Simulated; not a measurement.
# Hf2S6Au2, a composed functional: a self-consistent calculation at fixed positions

Program: an electronic-structure code (development build), plane waves with its own PAW datasets. The cell is a known structure type with other elements put in, at an estimated volume. It was generated, and needn't be a real material.

## Input

Lengths are in Å, energies in eV and positions fractional. Keys for the starting density, mixing and convergence are left out.

```yaml
crystal:
  lattice:
    - [3.449174, 0.0, 0.0]
    - [1.724587, -7.183846, 0.0]
    - [0.0, 0.0, -7.917721]
  atoms:
    - { symbol: Hf, position: [0.2621, 0.4758, 0.75] }
    - { symbol: Hf, position: [0.7379, 0.5242, 0.25] }
    - { symbol: S, position: [0.893, 0.214, 0.75] }
    - { symbol: S, position: [0.107, 0.786, 0.25] }
    - { symbol: Au, position: [0.0, 0.0, 0.5] }
    - { symbol: Au, position: [0.0, 0.0, 0.0] }
    - { symbol: S, position: [0.672, 0.656, 0.575] }
    - { symbol: S, position: [0.328, 0.344, 0.075] }
    - { symbol: S, position: [0.328, 0.344, 0.425] }
    - { symbol: S, position: [0.672, 0.656, 0.925] }
kpoints:
  mp_grid: { grid: [5, 3, 3], shift: [0.0, 0.5, 0.0] }
magnetization:
  spin_polarized: false
scf:
  occupations: { method: fermi_dirac }
  lower_state_search: "off"
hamiltonian:
  pseudopotentials: { kind: paw }
  xc:
    exchange: { pbe: { weight: 1.0, kappa: 1.02, mu: 0.2076 } }
    correlation: pbe
basis:
  ecutwfc: 420
```

## Result

- Free energy: -63103.6182 eV per cell, -6310.3618 eV per atom (its zero depends on the PAW datasets)
- Energy extrapolated to zero smearing: -63103.5111 eV per cell
- Valence electrons: 126
- k-points at the start of the run: 16
- Spin: not polarised

Electrons near each atom are the smooth valence density's integral over a sphere (radii in Å: Hf 1.40, S 1.32, Au 1.40). The spheres may overlap, only waves up to 11 Å⁻¹ are summed, and the values aren't ionic charges.

| Atom | Electrons |
|---|---|
| Hf 1 | 24.11 |
| Hf 2 | 24.11 |
| S 3 | 5.43 |
| S 4 | 5.43 |
| Au 5 | 17.67 |
| Au 6 | 17.67 |
| S 7 | 5.36 |
| S 8 | 5.36 |
| S 9 | 5.36 |
| S 10 | 5.36 |

Long-wave Fourier components of the smooth valence density, as its integral over the cell times exp(-iG·r), in electrons:

| h k l | d, Å | Re | Im |
|---|---|---|---|
| 0 1 0 | 7.184 | -21.7 | 0.00 |
| 0 1 1 | 5.320 | 8.74 | 0.00 |
| 0 1 -1 | 5.320 | -8.74 | 0.00 |
| 0 0 2 | 3.959 | -10.5 | 0.00 |
| 0 2 0 | 3.592 | 52.5 | 0.00 |
| 0 1 2 | 3.467 | 57.9 | 0.00 |
| 0 1 -2 | 3.467 | 57.9 | 0.00 |
| 1 0 0 | 3.354 | 21.7 | 0.00 |
| 1 1 0 | 3.354 | 21.7 | 0.00 |
| 0 2 1 | 3.271 | -3.41 | 0.00 |
| 0 2 -1 | 3.271 | 3.41 | 0.00 |
| 1 0 1 | 3.088 | 27.5 | 0.00 |
| 1 0 -1 | 3.088 | -27.5 | 0.00 |
| 1 1 1 | 3.088 | -27.5 | 0.00 |

This state isn't known to be the ground state.
